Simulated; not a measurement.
# Cu4Te6Au2, a composed functional: a self-consistent calculation at fixed positions

Program: an electronic-structure code (development build), plane waves with its own PAW datasets. The cell is a known structure type with other elements put in, then strained and with its atoms displaced. It was generated, and needn't be a real material.

## Input

Lengths are in Å, energies in eV and positions fractional. Keys for the starting density, mixing and convergence are left out.

```yaml
crystal:
  lattice:
    - [0.09444, 4.065285, -0.038443]
    - [9.604285, -1.797498, -0.185765]
    - [1.00538, 0.088846, -7.254371]
  atoms:
    - { symbol: Cu, position: [0.965511, 0.868647, 0.187268] }
    - { symbol: Cu, position: [0.033767, 0.103998, 0.887159] }
    - { symbol: Te, position: [0.454701, 0.827521, 0.346204] }
    - { symbol: Te, position: [0.673452, 0.184923, 0.587654] }
    - { symbol: Te, position: [0.261739, 0.469012, 0.804659] }
    - { symbol: Te, position: [0.727743, 0.503534, 0.207456] }
    - { symbol: Cu, position: [0.276492, 0.567873, 0.422453] }
    - { symbol: Cu, position: [0.663356, 0.422921, 0.594244] }
    - { symbol: Te, position: [0.887963, 0.818963, 0.819059] }
    - { symbol: Te, position: [0.136308, 0.196841, 0.188913] }
    - { symbol: Au, position: [0.34515, 0.712599, 0.04164] }
    - { symbol: Au, position: [0.67186, 0.298884, 0.895667] }
kpoints:
  mp_grid: { grid: [5, 2, 3], shift: [0.5, 0.0, 0.5] }
magnetization:
  spin_polarized: false
scf:
  occupations: { method: gaussian, width: 0.0258 }
  lower_state_search: "off"
hamiltonian:
  pseudopotentials: { kind: paw }
  xc: { exchange: r2scan, correlation: pbe }
basis:
  ecutwfc: 500
```

## Result

- Free energy: -94808.7942 eV per cell, -7900.7329 eV per atom (its zero depends on the PAW datasets)
- Energy extrapolated to zero smearing: -94808.7941 eV per cell
- Valence electrons: 210
- k-points at the start of the run: 16
- Spin: not polarised

Electrons near each atom are the smooth valence density's integral over a sphere (radii in Å: Cu 1.40, Te 1.40, Au 1.40). The spheres may overlap, only waves up to 11 Å⁻¹ are summed, and the values aren't ionic charges.

| Atom | Electrons |
|---|---|
| Cu 1 | 18.80 |
| Cu 2 | 18.38 |
| Te 3 | 14.35 |
| Te 4 | 14.14 |
| Te 5 | 14.24 |
| Te 6 | 14.05 |
| Cu 7 | 18.54 |
| Cu 8 | 19.05 |
| Te 9 | 14.04 |
| Te 10 | 14.02 |
| Au 11 | 17.96 |
| Au 12 | 18.13 |

Long-wave Fourier components of the smooth valence density, as its integral over the cell times exp(-iG·r), in electrons:

| h k l | d, Å | Re | Im |
|---|---|---|---|
| 0 1 0 | 9.525 | -21.0 | -1.89 |
| 0 0 1 | 7.231 | 19.7 | -2.14 |
| 0 1 1 | 6.253 | 59.3 | -2.32 |
| 0 1 -1 | 5.366 | -13.8 | 9.34 |
| 0 2 0 | 4.763 | -12.2 | 10.9 |
| 0 2 1 | 4.301 | -27.8 | 0.46 |
| 1 0 0 | 4.008 | 3.22 | 4.37 |
| 1 -1 0 | 3.937 | 11.7 | 4.04 |
| 0 2 -1 | 3.717 | -23.2 | -3.60 |
| 0 0 2 | 3.615 | -10.1 | 11.6 |
| 1 0 1 | 3.583 | 9.20 | -9.13 |
| 0 1 2 | 3.572 | -17.0 | -2.01 |
| 1 1 0 | 3.493 | 61.4 | 3.07 |
| 1 -1 -1 | 3.481 | 18.4 | 2.22 |

This state isn't known to be the ground state.
